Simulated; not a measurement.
# Li4Ca2, PBE: a self-consistent calculation at fixed positions

Program: an electronic-structure code (development build), plane waves with its own PAW datasets. The cell is strained, with displaced atoms. It was generated, and needn't be a real material.

## Input

Lengths are in Å, energies in eV and positions fractional. Keys for the starting density, mixing and convergence are left out.

```yaml
crystal:
  lattice:
    - [0.089463, 4.496618, 4.431623]
    - [4.376758, 0.231508, 4.289578]
    - [4.517256, 4.49507, 0.09101]
  atoms:
    - { symbol: Li, position: [0.659365, 0.601974, 0.60046] }
    - { symbol: Li, position: [0.152836, 0.660471, 0.604893] }
    - { symbol: Li, position: [0.652544, 0.649136, 0.08057] }
    - { symbol: Li, position: [0.611448, 0.138493, 0.617346] }
    - { symbol: Ca, position: [0.029146, 0.964086, 0.012883] }
    - { symbol: Ca, position: [0.251098, 0.257974, 0.257285] }
kpoints:
  mp_grid: { grid: [4, 4, 4], shift: [0.0, 0.5, 0.5] }
magnetization:
  spin_polarized: false
scf:
  occupations: { method: gaussian, width: 0.0144 }
  lower_state_search: "off"
hamiltonian:
  pseudopotentials: { kind: paw }
  xc: pbe
basis:
  ecutwfc: 420
```

## Result

- Free energy: -4452.4012 eV per cell, -742.0669 eV per atom (its zero depends on the PAW datasets)
- Energy extrapolated to zero smearing: -4452.4010 eV per cell
- Valence electrons: 32
- k-points at the start of the run: 32
- Spin: not polarised

Electrons near each atom are the smooth valence density's integral over a sphere (radii in Å: Li 1.40, Ca 1.40). The spheres may overlap, only waves up to 11 Å⁻¹ are summed, and the values aren't ionic charges.

| Atom | Electrons |
|---|---|
| Li 1 | 2.50 |
| Li 2 | 2.50 |
| Li 3 | 2.49 |
| Li 4 | 2.48 |
| Ca 5 | 8.33 |
| Ca 6 | 8.33 |

Long-wave Fourier components of the smooth valence density, as its integral over the cell times exp(-iG·r), in electrons:

| h k l | d, Å | Re | Im |
|---|---|---|---|
| 1 1 1 | 5.197 | 4.60 | 4.68 |
| 1 0 0 | 5.061 | 4.37 | -5.53 |
| 0 0 1 | 5.053 | 3.77 | -4.95 |
| 0 1 0 | 4.843 | 3.90 | -2.28 |
| 0 1 1 | 4.397 | 0.20 | 1.83 |
| 1 0 1 | 4.371 | -0.20 | -1.49 |
| 1 1 0 | 4.310 | 0.00 | 0.65 |
| 1 1 2 | 3.185 | 11.5 | -2.47 |
| 2 1 1 | 3.155 | 11.4 | -1.03 |
| 1 0 -1 | 3.100 | 11.5 | 0.36 |
| 1 2 1 | 3.057 | 10.9 | -1.34 |
| 1 -1 0 | 3.021 | 10.6 | -3.01 |
| 0 1 -1 | 2.989 | 10.9 | 1.97 |
| 2 1 2 | 2.711 | 5.95 | -9.43 |

This state isn't known to be the ground state.
